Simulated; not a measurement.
# Cu2O2, r2SCAN: a self-consistent calculation at fixed positions

Program: an electronic-structure code (development build), plane waves with its own PAW datasets. The cell is a known structure type with other elements put in, at an estimated volume. It was generated, and needn't be a real material.

## Input

Lengths are in Å, energies in eV and positions fractional. Keys for the starting density, mixing and convergence are left out.

```yaml
crystal:
  lattice:
    - [4.31334049, 2.15667024, 2.15667024]
    - [2.15667024, 4.31334049, 2.15667024]
    - [2.15667024, 2.15667024, 4.31334049]
  symmetry: { detect: false, time_reversal: true }
  atoms:
    - { symbol: Cu, position: [0.0, 0.0, 0.0], spin: 1.0 }
    - { symbol: Cu, position: [0.5, 0.5, 0.5], spin: -1.0 }
    - { symbol: O, position: [0.25, 0.25, 0.25] }
    - { symbol: O, position: [0.75, 0.75, 0.75] }
kpoints:
  mp_grid: { grid: [7, 7, 7], shift: [0.5, 0.5, 0.5] }
magnetization:
  spin_polarized: true
scf:
  occupations: { method: fermi_dirac, width: 0.0803 }
hamiltonian:
  pseudopotentials: { kind: paw }
  xc: r2scan
basis:
  ecutwfc: 500
```

## Result

- Free energy: -14396.6753 eV per cell, -3599.1688 eV per atom (its zero depends on the PAW datasets)
- Energy extrapolated to zero smearing: -14396.6563 eV per cell
- Valence electrons: 50
- k-points at the start of the run: 172
- Spin: collinear
- Total spin moment of the cell: about -2.0 μB

Electrons near each atom are the smooth valence density's integral over a sphere (radii in Å: Cu 1.40, O 0.95). The spheres may overlap, only waves up to 11 Å⁻¹ are summed, and the values aren't ionic charges. The spin moments are the program's own, from other spheres that don't overlap.

| Atom | Electrons | Spin moment, μB |
|---|---|---|
| Cu 1 | 18.50 | -0.63 |
| Cu 2 | 18.50 | -0.63 |
| O 3 | 5.69 | -0.37 |
| O 4 | 5.69 | -0.37 |

Long-wave Fourier components of the smooth valence density, as its integral over the cell times exp(-iG·r), in electrons:

| h k l | d, Å | Re | Im |
|---|---|---|---|
| 0 1 1 | 2.490 | 18.7 | 0.00 |
| 1 0 1 | 2.490 | 18.7 | 0.00 |
| 1 1 0 | 2.490 | 18.7 | 0.00 |
| 2 2 2 | 2.490 | 18.7 | 0.00 |
| 1 1 2 | 2.157 | 30.7 | 0.00 |
| 1 2 1 | 2.157 | 30.7 | 0.00 |
| 2 1 1 | 2.157 | 30.7 | 0.00 |
| 0 1 -1 | 1.525 | 21.3 | 0.00 |
| 1 0 -1 | 1.525 | 21.3 | 0.00 |
| 1 -1 0 | 1.525 | 21.3 | 0.00 |
| 2 3 3 | 1.525 | 21.3 | 0.00 |
| 3 2 3 | 1.525 | 21.3 | 0.00 |
| 3 3 2 | 1.525 | 21.3 | 0.00 |
| 0 0 2 | 1.300 | 11.9 | 0.00 |

This state isn't known to be the ground state.
